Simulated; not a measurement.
# Pb2F2Cl2MnZn3, PBE: a self-consistent calculation at fixed positions

Program: an electronic-structure code (development build), plane waves with its own PAW datasets. The cell is a stack of two films. It was generated, and needn't be a real material.

## Input

Lengths are in Å, energies in eV and positions fractional. Keys for the starting density, mixing and convergence are left out.

```yaml
crystal:
  lattice:
    - [4.00692, -0.001342, 0.022626]
    - [0.001342, -4.056275, -0.037802]
    - [0.067102, 0.112111, 12.380597]
  atoms:
    - { symbol: Pb, position: [0.129562, 0.959968, 0.608028] }
    - { symbol: Pb, position: [0.623202, 0.430082, 0.334158] }
    - { symbol: F, position: [0.081903, 0.432076, 0.463148] }
    - { symbol: F, position: [0.608792, 0.965798, 0.477449] }
    - { symbol: Cl, position: [0.126144, 0.954, 0.224263] }
    - { symbol: Cl, position: [0.598244, 0.43874, 0.048368] }
    - { symbol: Mn, position: [0.298532, 0.484308, 0.746909] }
    - { symbol: Zn, position: [0.301304, 0.996159, 0.904907] }
    - { symbol: Zn, position: [0.788804, 0.996148, 0.737573] }
    - { symbol: Zn, position: [0.78218, 0.479827, 0.898907] }
kpoints:
  mp_grid: { grid: [5, 5, 2], shift: [0.0, 0.5, 0.0] }
magnetization:
  spin_polarized: false
scf:
  occupations: { method: fermi_dirac }
  lower_state_search: "off"
hamiltonian:
  pseudopotentials: { kind: paw }
  xc: pbe
basis:
  ecutwfc: 420
```

## Result

- Free energy: -41442.6984 eV per cell, -4144.2698 eV per atom (its zero depends on the PAW datasets)
- Energy extrapolated to zero smearing: -41442.6030 eV per cell
- Valence electrons: 107
- k-points at the start of the run: 26
- Spin: not polarised

Electrons near each atom are the smooth valence density's integral over a sphere (radii in Å: Pb 1.40, F 0.96, Cl 1.28, Mn 1.40, Zn 1.40). The spheres may overlap, only waves up to 11 Å⁻¹ are summed, and the values aren't ionic charges.

| Atom | Electrons |
|---|---|
| Pb 1 | 12.21 |
| Pb 2 | 11.69 |
| F 3 | 6.64 |
| F 4 | 6.64 |
| Cl 5 | 6.16 |
| Cl 6 | 6.34 |
| Mn 7 | 14.23 |
| Zn 8 | 10.96 |
| Zn 9 | 11.71 |
| Zn 10 | 11.60 |

Long-wave Fourier components of the smooth valence density, as its integral over the cell times exp(-iG·r), in electrons:

| h k l | d, Å | Re | Im |
|---|---|---|---|
| 0 0 1 | 12.378 | -5.36 | 25.4 |
| 0 0 2 | 6.189 | -8.90 | 16.3 |
| 0 0 3 | 4.126 | 1.67 | -0.66 |
| 0 1 0 | 4.056 | -1.10 | -5.25 |
| 1 0 0 | 4.007 | -2.44 | -2.05 |
| 0 1 -1 | 3.875 | -4.07 | -8.29 |
| 0 1 1 | 3.833 | -9.74 | 6.51 |
| 1 0 1 | 3.824 | 2.54 | 7.72 |
| 1 0 -1 | 3.800 | -14.9 | -2.46 |
| 0 1 -2 | 3.421 | -4.26 | 15.0 |
| 1 0 2 | 3.381 | -10.2 | -6.78 |
| 0 1 2 | 3.364 | 8.15 | -16.0 |
| 1 0 -2 | 3.347 | 9.16 | 13.0 |
| 0 0 4 | 3.095 | 6.57 | 10.6 |

This state isn't known to be the ground state.
